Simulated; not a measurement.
# Pt2Re, LDA: a self-consistent calculation at fixed positions

Program: an electronic-structure code (development build), plane waves with its own PAW datasets. The cell is a known structure type with other elements put in, at an estimated volume. It was generated, and needn't be a real material.

## Input

Lengths are in Å, energies in eV and positions fractional. Keys for the starting density, mixing and convergence are left out.

```yaml
crystal:
  lattice:
    - [0.0, 0.0, 3.94212823]
    - [2.76789825, 0.0, 0.0]
    - [1.38394963, 4.15234859, -1.97106412]
  atoms:
    - { symbol: Pt, position: [0.353, 0.647, 0.706] }
    - { symbol: Pt, position: [0.647, 0.353, 0.294] }
    - { symbol: Re, position: [0.0, 0.0, 0.0], spin: 2, spin_axis: [1.0, 0.0, 0.0] }
kpoints:
  mp_grid: { grid: [5, 7, 4], shift: [0.0, 0.5, 0.0] }
magnetization:
  noncollinear: true
  spin_orbit: false
  spin_spiral: { q: [0.0, 0.0, 0.0] }
scf:
  occupations: { method: fermi_dirac, width: 0.0583 }
hamiltonian:
  pseudopotentials: { kind: paw }
  xc: lda
basis:
  ecutwfc: 420
```

## Result

- Free energy: -35097.5622 eV per cell, -11699.1874 eV per atom (its zero depends on the PAW datasets)
- Energy extrapolated to zero smearing: -35097.5529 eV per cell
- Valence electrons: 51
- k-points at the start of the run: 71
- Spin: spinor wavefunctions, with every site's spin moment under 0.01 μB

Electrons near each atom are the smooth valence density's integral over a sphere (radii in Å: Pt 1.40, Re 1.40). The spheres may overlap, only waves up to 11 Å⁻¹ are summed, and the values aren't ionic charges.

| Atom | Electrons |
|---|---|
| Pt 1 | 17.29 |
| Pt 2 | 17.29 |
| Re 3 | 13.75 |

Long-wave Fourier components of the smooth valence density, as its integral over the cell times exp(-iG·r), in electrons:

| h k l | d, Å | Re | Im |
|---|---|---|---|
| 0 0 1 | 4.152 | 3.30 | 0.00 |
| 1 0 0 | 3.561 | -5.37 | 0.00 |
| 1 0 -1 | 3.561 | -5.37 | 0.00 |
| 0 1 0 | 2.626 | -4.42 | 0.00 |
| 0 1 1 | 2.626 | -4.42 | 0.00 |
| 1 0 1 | 2.265 | 20.0 | 0.00 |
| 1 0 -2 | 2.265 | 20.0 | 0.00 |
| 1 -1 -1 | 2.265 | 21.1 | 0.00 |
| 1 1 0 | 2.265 | 21.0 | 0.00 |
| 0 0 2 | 2.076 | -6.75 | 0.00 |
| 1 -1 0 | 1.989 | 1.06 | 0.00 |
| 1 -1 -2 | 1.989 | 1.06 | 0.00 |
| 1 1 1 | 1.989 | 1.06 | 0.00 |
| 1 1 -1 | 1.989 | 1.06 | 0.00 |

This state isn't known to be the ground state.
